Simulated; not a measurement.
# In4Co6S4, r2SCAN: a self-consistent calculation at fixed positions

Program: an electronic-structure code (development build), plane waves with its own PAW datasets. The cell is a slab in vacuum. It was generated, and needn't be a real material.

## Input

Lengths are in Å, energies in eV and positions fractional. Keys for the starting density, mixing and convergence are left out.

```yaml
crystal:
  lattice:
    - [5.518231, 0.0, 0.0]
    - [-2.585237, -4.673717, 0.0]
    - [0.0, 0.0, 24.83248675]
  atoms:
    - { symbol: In, position: [0.048687, 0.950025, 0.34229355] }
    - { symbol: In, position: [0.377913, 0.622337, 0.51682853] }
    - { symbol: Co, position: [0.53209, 0.468595, 0.34641422] }
    - { symbol: Co, position: [0.813531, 0.118, 0.52845892] }
    - { symbol: Co, position: [0.699922, 0.797255, 0.43679289] }
    - { symbol: Co, position: [0.985447, 0.41941, 0.61190252] }
    - { symbol: Co, position: [0.508322, 0.924954, 0.34719841] }
    - { symbol: Co, position: [0.835899, 0.590282, 0.52673076] }
    - { symbol: S, position: [0.106633, 0.024068, 0.47625533] }
    - { symbol: S, position: [0.419121, 0.607186, 0.65770645] }
    - { symbol: S, position: [0.27415, 0.579445, 0.39880282] }
    - { symbol: S, position: [0.652897, 0.299157, 0.57221302] }
    - { symbol: In, position: [0.709685, 0.292291, 0.43201137] }
    - { symbol: In, position: [0.993744, 0.912433, 0.61410372] }
kpoints:
  mp_grid: { grid: [4, 4, 1], shift: [0.0, 0.0, 0.0] }
magnetization:
  spin_polarized: false
scf:
  occupations: { method: fermi_dirac }
  lower_state_search: "off"
hamiltonian:
  pseudopotentials: { kind: paw }
  xc: r2scan
efield:
  axis: 3
  dipole_correction: true
  amplitude: -0.066
basis:
  ecutwfc: 500
```

## Result

- Free energy: -56854.9269 eV per cell, -4061.0662 eV per atom (its zero depends on the PAW datasets)
- Energy extrapolated to zero smearing: -56854.6735 eV per cell
- Valence electrons: 178
- k-points at the start of the run: 10
- Spin: not polarised

Electrons near each atom are the smooth valence density's integral over a sphere (radii in Å: In 1.40, Co 1.39, S 1.32). The spheres may overlap, only waves up to 11 Å⁻¹ are summed, and the values aren't ionic charges.

| Atom | Electrons |
|---|---|
| In 1 | 11.40 |
| In 2 | 11.46 |
| Co 3 | 16.55 |
| Co 4 | 17.34 |
| Co 5 | 17.00 |
| Co 6 | 17.12 |
| Co 7 | 16.70 |
| Co 8 | 17.60 |
| S 9 | 5.42 |
| S 10 | 5.06 |
| S 11 | 5.56 |
| S 12 | 6.88 |
| In 13 | 11.50 |
| In 14 | 11.35 |

Long-wave Fourier components of the smooth valence density, as its integral over the cell times exp(-iG·r), in electrons:

| h k l | d, Å | Re | Im |
|---|---|---|---|
| 0 0 1 | 24.832 | -142 | -20.6 |
| 0 0 2 | 12.416 | 59.6 | 18.7 |
| 0 0 3 | 8.277 | 10.2 | 5.72 |
| 0 0 4 | 6.208 | -29.0 | -30.2 |
| 0 0 5 | 4.966 | 4.07 | 32.2 |
| 1 0 0 | 4.829 | 0.38 | 40.6 |
| 1 0 1 | 4.740 | -2.78 | -6.77 |
| 1 0 -1 | 4.740 | -7.65 | -71.2 |
| 1 -1 0 | 4.674 | 4.61 | 12.1 |
| 0 1 0 | 4.674 | -7.52 | 14.4 |
| 1 -1 1 | 4.593 | -5.12 | -23.2 |
| 1 -1 -1 | 4.593 | 2.62 | 0.60 |
| 0 1 1 | 4.593 | 16.6 | -23.3 |
| 0 1 -1 | 4.593 | -0.87 | 2.56 |

This state isn't known to be the ground state.
